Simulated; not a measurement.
# Ti2Cl2O2, HSE06: a self-consistent calculation at fixed positions

Program: an electronic-structure code (development build), plane waves with its own PAW datasets. The cell is strained, with displaced atoms. It was generated, and needn't be a real material.

## Input

Lengths are in Å, energies in eV and positions fractional. Keys for the starting density, mixing and convergence are left out.

```yaml
crystal:
  lattice:
    - [3.748626, 0.009987, -0.102855]
    - [0.008906, 3.466022, 0.01667]
    - [-0.217923, 0.039604, 8.371758]
  atoms:
    - { symbol: Ti, position: [0.003913, 0.498594, 0.118968], spin: 1.0 }
    - { symbol: Ti, position: [0.490528, 0.001153, 0.877711], spin: -1.0 }
    - { symbol: Cl, position: [0.015518, 0.003792, 0.319937] }
    - { symbol: Cl, position: [0.498315, 0.503702, 0.673639] }
    - { symbol: O, position: [0.999825, 0.999829, 0.930292] }
    - { symbol: O, position: [0.502474, 0.496743, 0.062825] }
kpoints:
  mp_grid: { grid: [5, 5, 2], shift: [0, 0, 0] }
magnetization:
  spin_polarized: true
scf:
  occupations: { method: methfessel_paxton, width: 0.0555 }
hamiltonian:
  pseudopotentials: { kind: paw }
  xc: hse06
basis:
  ecutwfc: 420
```

## Result

- Free energy: -8302.9869 eV per cell, -1383.8311 eV per atom (its zero depends on the PAW datasets)
- Energy extrapolated to zero smearing: -8302.9869 eV per cell
- Valence electrons: 50
- k-points at the start of the run: 26
- Spin: collinear
- Total spin moment of the cell: about 0.0 μB

Electrons near each atom are the smooth valence density's integral over a sphere (radii in Å: Ti 1.40, Cl 1.28, O 0.95). The spheres may overlap, only waves up to 11 Å⁻¹ are summed, and the values aren't ionic charges. The spin moments are the program's own, from other spheres that don't overlap.

| Atom | Electrons | Spin moment, μB |
|---|---|---|
| Ti 1 | 11.20 | 0.68 |
| Ti 2 | 11.21 | -0.68 |
| Cl 3 | 6.29 | 0.00 |
| Cl 4 | 6.28 | 0.00 |
| O 5 | 5.80 | 0.03 |
| O 6 | 5.80 | -0.03 |

Long-wave Fourier components of the smooth valence density, as its integral over the cell times exp(-iG·r), in electrons:

| h k l | d, Å | Re | Im |
|---|---|---|---|
| 0 0 1 | 8.362 | 20.8 | 0.29 |
| 0 0 2 | 4.181 | 2.00 | 0.07 |
| 1 0 0 | 3.745 | -0.01 | -1.08 |
| 1 0 -1 | 3.488 | 0.31 | 14.3 |
| 0 1 0 | 3.466 | 0.00 | -0.23 |
| 1 0 1 | 3.351 | 0.10 | -14.2 |
| 0 1 1 | 3.213 | -0.26 | 6.99 |
| 0 1 -1 | 3.191 | 0.17 | -7.33 |
| 1 0 -2 | 2.867 | -0.69 | 2.53 |
| 0 0 3 | 2.787 | 0.10 | 0.28 |
| 1 0 2 | 2.718 | 0.29 | -2.17 |
| 0 1 2 | 2.681 | -0.69 | 23.8 |
| 0 1 -2 | 2.656 | -0.75 | -23.7 |
| 1 1 0 | 2.551 | 0.74 | -0.56 |

This state isn't known to be the ground state. A hybrid can settle in a wrong state on a partly filled d or f shell, so these values are doubtful.
